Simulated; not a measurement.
# Ag2S4Fe2, r2SCAN: a self-consistent calculation at fixed positions

Program: an electronic-structure code (development build), plane waves with its own PAW datasets. The cell matches entry 1509337 of the Crystallography Open Database, at 0.961 times its volume per atom.

## Input

Lengths are in Å, energies in eV and positions fractional. Keys for the starting density, mixing and convergence are left out.

```yaml
crystal:
  lattice:
    - [-2.79221411, 2.79221411, 5.08123769]
    - [2.79221411, -2.79221411, 5.08123769]
    - [2.79221411, 2.79221411, -5.08123769]
  atoms:
    - { symbol: Ag, position: [0.0, 0.0, 0.0] }
    - { symbol: Ag, position: [0.75, 0.25, 0.5] }
    - { symbol: S, position: [0.375, 0.415, 0.54] }
    - { symbol: S, position: [0.585, 0.125, 0.96] }
    - { symbol: S, position: [0.875, 0.835, 0.46] }
    - { symbol: S, position: [0.165, 0.625, 0.04] }
    - { symbol: Fe, position: [0.5, 0.5, 0.0] }
    - { symbol: Fe, position: [0.25, 0.75, 0.5] }
kpoints:
  mp_grid: { grid: [4, 4, 5], shift: [0.0, 0.0, 0.0] }
magnetization:
  spin_polarized: false
scf:
  occupations: { method: fermi_dirac }
  lower_state_search: "off"
hamiltonian:
  pseudopotentials: { kind: paw }
  xc: r2scan
basis:
  ecutwfc: 500
```

## Result

- Free energy: -27803.4658 eV per cell, -3475.4332 eV per atom (its zero depends on the PAW datasets)
- Energy extrapolated to zero smearing: -27803.3552 eV per cell
- Valence electrons: 94
- k-points at the start of the run: 27
- Spin: not polarised

Electrons near each atom are the smooth valence density's integral over a sphere (radii in Å: Ag 1.40, S 1.32, Fe 1.40). The spheres may overlap, only waves up to 11 Å⁻¹ are summed, and the values aren't ionic charges.

| Atom | Electrons |
|---|---|
| Ag 1 | 18.12 |
| Ag 2 | 18.12 |
| S 3 | 5.47 |
| S 4 | 5.47 |
| S 5 | 5.47 |
| S 6 | 5.47 |
| Fe 7 | 15.94 |
| Fe 8 | 15.94 |

Long-wave Fourier components of the smooth valence density, as its integral over the cell times exp(-iG·r), in electrons:

| h k l | d, Å | Re | Im |
|---|---|---|---|
| 0 1 0 | 4.894 | 0.65 | -0.65 |
| 0 1 -1 | 4.894 | 0.65 | 0.65 |
| 1 0 0 | 4.894 | 0.65 | 0.65 |
| 1 0 -1 | 4.894 | 0.65 | -0.65 |
| 0 2 -1 | 3.118 | 49.2 | -10.7 |
| 1 1 0 | 3.118 | 49.2 | 10.7 |
| 1 1 -2 | 3.118 | 49.2 | 10.7 |
| 2 0 -1 | 3.118 | 49.2 | -10.7 |
| 1 2 -2 | 2.896 | 2.04 | -2.04 |
| 1 2 -1 | 2.896 | 2.04 | 2.04 |
| 2 1 -2 | 2.896 | 2.04 | 2.04 |
| 2 1 -1 | 2.896 | 2.04 | -2.04 |
| 1 -1 1 | 2.792 | 37.3 | 0.00 |
| 1 -1 -1 | 2.792 | 37.3 | 0.00 |

This state isn't known to be the ground state.
